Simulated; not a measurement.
# Bi4La2Au2, a composed functional: a self-consistent calculation at fixed positions

Program: an electronic-structure code (development build), plane waves with its own PAW datasets. The cell is a known structure type with other elements put in, at an estimated volume, with no exact symmetry. It was generated, and needn't be a real material.

## Input

Lengths are in Å, energies in eV and positions fractional. Keys for the starting density, mixing and convergence are left out.

```yaml
crystal:
  lattice:
    - [4.62965047, -0.0188488, -0.02127865]
    - [-0.0188488, 4.58560172, 0.05679398]
    - [-0.04573188, 0.12206548, 9.59590395]
  atoms:
    - { symbol: Bi, position: [0.259826, 0.249811, 0.831621] }
    - { symbol: Bi, position: [0.769027, 0.761842, 0.176867] }
    - { symbol: La, position: [0.752206, 0.756406, 0.763041] }
    - { symbol: La, position: [0.240936, 0.255992, 0.232471] }
    - { symbol: Bi, position: [0.743277, 0.249679, 0.481443] }
    - { symbol: Bi, position: [0.25242, 0.750365, 0.502678] }
    - { symbol: Au, position: [0.728378, 0.24993, 0.015029] }
    - { symbol: Au, position: [0.223259, 0.773386, 0.994331] }
kpoints:
  mp_grid: { grid: [4, 4, 2], shift: [0.5, 0.0, 0.0] }
magnetization:
  spin_polarized: false
scf:
  occupations: { method: fermi_dirac }
  lower_state_search: "off"
hamiltonian:
  pseudopotentials: { kind: paw }
  xc:
    exchange: { pbe: { weight: 1.0, kappa: 0.885, mu: 0.2336 } }
    correlation: pbesol
basis:
  ecutwfc: 420
```

## Result

- Free energy: -88699.9873 eV per cell, -11087.4984 eV per atom (its zero depends on the PAW datasets)
- Energy extrapolated to zero smearing: -88699.9398 eV per cell
- Valence electrons: 120
- k-points at the start of the run: 16
- Spin: not polarised

Electrons near each atom are the smooth valence density's integral over a sphere (radii in Å: Bi 1.40, La 1.40, Au 1.40). The spheres may overlap, only waves up to 11 Å⁻¹ are summed, and the values aren't ionic charges.

| Atom | Electrons |
|---|---|
| Bi 1 | 13.06 |
| Bi 2 | 13.06 |
| La 3 | 8.27 |
| La 4 | 8.32 |
| Bi 5 | 12.93 |
| Bi 6 | 12.92 |
| Au 7 | 18.04 |
| Au 8 | 18.05 |

Long-wave Fourier components of the smooth valence density, as its integral over the cell times exp(-iG·r), in electrons:

| h k l | d, Å | Re | Im |
|---|---|---|---|
| 0 0 1 | 9.593 | 23.1 | -2.77 |
| 0 0 2 | 4.797 | 26.5 | 0.71 |
| 1 0 0 | 4.629 | 0.98 | -0.02 |
| 0 1 0 | 4.584 | 3.14 | -0.23 |
| 1 0 -1 | 4.184 | -7.99 | 1.04 |
| 0 1 1 | 4.177 | 5.26 | -0.98 |
| 1 0 1 | 4.154 | 10.7 | -2.22 |
| 0 1 -1 | 4.097 | -0.46 | -0.71 |
| 0 1 2 | 3.356 | 13.2 | -0.82 |
| 1 0 -2 | 3.346 | -14.4 | -0.22 |
| 1 0 2 | 3.316 | 12.8 | -2.07 |
| 0 1 -2 | 3.273 | -9.97 | -0.18 |
| 1 -1 0 | 3.271 | -15.4 | -6.23 |
| 1 1 0 | 3.244 | 16.2 | 4.53 |

This state isn't known to be the ground state.
